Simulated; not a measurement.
# Ga3Mg3La3, r2SCAN: a self-consistent calculation at fixed positions

Program: an electronic-structure code (development build), plane waves with its own PAW datasets. The cell is a slab in vacuum. It was generated, and needn't be a real material.

## Input

Lengths are in Å, energies in eV and positions fractional. Keys for the starting density, mixing and convergence are left out.

```yaml
crystal:
  lattice:
    - [7.819037, 0.0, 0.0]
    - [-3.36689, 7.036686, 0.0]
    - [0.0, 0.0, 19.827552]
  atoms:
    - { symbol: Ga, position: [0.629815, 0.347388, 0.55850352] }
    - { symbol: Ga, position: [0.334489, 0.670964, 0.57130361] }
    - { symbol: Ga, position: [0.003105, 0.007677, 0.42869639] }
    - { symbol: Mg, position: [0.024309, 0.301413, 0.55731208] }
    - { symbol: Mg, position: [0.738681, 0.724513, 0.56587005] }
    - { symbol: Mg, position: [0.215363, 0.004443, 0.54516819] }
    - { symbol: La, position: [0.98696, 0.569811, 0.44769147] }
    - { symbol: La, position: [0.41244, 0.43072, 0.43996949] }
    - { symbol: La, position: [0.579627, 0.972438, 0.43651117] }
kpoints:
  mp_grid: { grid: [3, 3, 1], shift: [0.5, 0.5, 0.0] }
magnetization:
  spin_polarized: false
scf:
  occupations: { method: fermi_dirac, width: 0.0522 }
  lower_state_search: "off"
hamiltonian:
  pseudopotentials: { kind: paw }
  xc: r2scan
efield:
  axis: 3
  dipole_correction: true
basis:
  ecutwfc: 500
```

## Result

- Free energy: -35940.0566 eV per cell, -3993.3396 eV per atom (its zero depends on the PAW datasets)
- Energy extrapolated to zero smearing: -35940.0139 eV per cell
- Valence electrons: 102
- k-points at the start of the run: 5
- Spin: not polarised

Electrons near each atom are the smooth valence density's integral over a sphere (radii in Å: Ga 1.40, Mg 1.40, La 1.40). The spheres may overlap, only waves up to 11 Å⁻¹ are summed, and the values aren't ionic charges.

| Atom | Electrons |
|---|---|
| Ga 1 | 11.80 |
| Ga 2 | 11.74 |
| Ga 3 | 11.78 |
| Mg 4 | 8.74 |
| Mg 5 | 8.75 |
| Mg 6 | 8.74 |
| La 7 | 8.11 |
| La 8 | 8.13 |
| La 9 | 8.09 |

Long-wave Fourier components of the smooth valence density, as the integral over the cell of the density times exp(-iG·r), in electrons:

| h k l | d, Å | Re | Im |
|---|---|---|---|
| 0 0 1 | 19.828 | -92.9 | 3.38 |
| 0 0 2 | 9.914 | 68.6 | -7.16 |
| 1 0 0 | 7.053 | 1.64 | -2.78 |
| 0 1 0 | 7.037 | -3.14 | 1.84 |
| 1 0 1 | 6.645 | -0.96 | -2.03 |
| 1 0 -1 | 6.645 | -2.46 | 7.31 |
| 0 1 1 | 6.631 | 1.57 | -8.41 |
| 0 1 -1 | 6.631 | 4.29 | 6.01 |
| 0 0 3 | 6.609 | -36.0 | 11.1 |
| 1 -1 0 | 6.607 | 7.39 | 0.24 |
| 1 -1 1 | 6.269 | -5.97 | -2.94 |
| 1 -1 -1 | 6.269 | -7.21 | 3.84 |
| 1 0 2 | 5.747 | 0.51 | 5.92 |
| 1 0 -2 | 5.747 | 3.11 | -10.5 |

This state isn't known to be the ground state.
